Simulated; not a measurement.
# Pb2Co4, PBEsol: a self-consistent calculation at fixed positions

Program: an electronic-structure code (development build), plane waves with its own PAW datasets. The cell is a known structure type with other elements put in, at an estimated volume. It was generated, and needn't be a real material.

## Input

Lengths are in Å, energies in eV and positions fractional. Keys for the starting density, mixing and convergence are left out.

```yaml
crystal:
  lattice:
    - [0.0, 3.798829, 3.798829]
    - [3.798829, 0.0, 3.798829]
    - [3.798829, 3.798829, 0.0]
  atoms:
    - { symbol: Pb, position: [0.0, 0.0, 0.0] }
    - { symbol: Pb, position: [0.25, 0.25, 0.25] }
    - { symbol: Co, position: [0.625, 0.625, 0.625] }
    - { symbol: Co, position: [0.125, 0.625, 0.625] }
    - { symbol: Co, position: [0.625, 0.625, 0.125] }
    - { symbol: Co, position: [0.625, 0.125, 0.625] }
kpoints:
  mp_grid: { grid: [4, 4, 4], shift: [0.0, 0.0, 0.0] }
magnetization:
  spin_polarized: false
scf:
  occupations: { method: fermi_dirac, width: 0.0941 }
  lower_state_search: "off"
hamiltonian:
  pseudopotentials: { kind: paw }
  xc: pbesol
basis:
  ecutwfc: 420
```

## Result

- Free energy: -43876.8807 eV per cell, -7312.8134 eV per atom (its zero depends on the PAW datasets)
- Energy extrapolated to zero smearing: -43876.6128 eV per cell
- Valence electrons: 96
- k-points at the start of the run: 8
- Spin: not polarised

Electrons near each atom are the smooth valence density's integral over a sphere (radii in Å: Pb 1.40, Co 1.39). The spheres may overlap, only waves up to 11 Å⁻¹ are summed, and the values aren't ionic charges.

| Atom | Electrons |
|---|---|
| Pb 1 | 12.05 |
| Pb 2 | 12.05 |
| Co 3 | 16.35 |
| Co 4 | 16.35 |
| Co 5 | 16.35 |
| Co 6 | 16.35 |

Long-wave Fourier components of the smooth valence density, as its integral over the cell times exp(-iG·r), in electrons:

| h k l | d, Å | Re | Im |
|---|---|---|---|
| 0 1 0 | 4.386 | -10.6 | 10.6 |
| 1 0 0 | 4.386 | -10.6 | 10.6 |
| 0 0 1 | 4.386 | -10.6 | 10.6 |
| 1 1 1 | 4.386 | -10.6 | -10.6 |
| 1 2 1 | 2.686 | 13.2 | 0.00 |
| 1 -1 0 | 2.686 | 13.2 | 0.00 |
| 2 1 1 | 2.686 | 13.2 | 0.00 |
| 0 1 -1 | 2.686 | 13.2 | 0.00 |
| 1 0 -1 | 2.686 | 13.2 | 0.00 |
| 1 1 2 | 2.686 | 13.2 | 0.00 |
| 1 2 0 | 2.291 | 20.3 | 20.3 |
| 1 -1 1 | 2.291 | 20.3 | -20.3 |
| 1 -1 -1 | 2.291 | 20.3 | 20.3 |
| 2 1 0 | 2.291 | 20.3 | 20.3 |

This state isn't known to be the ground state.
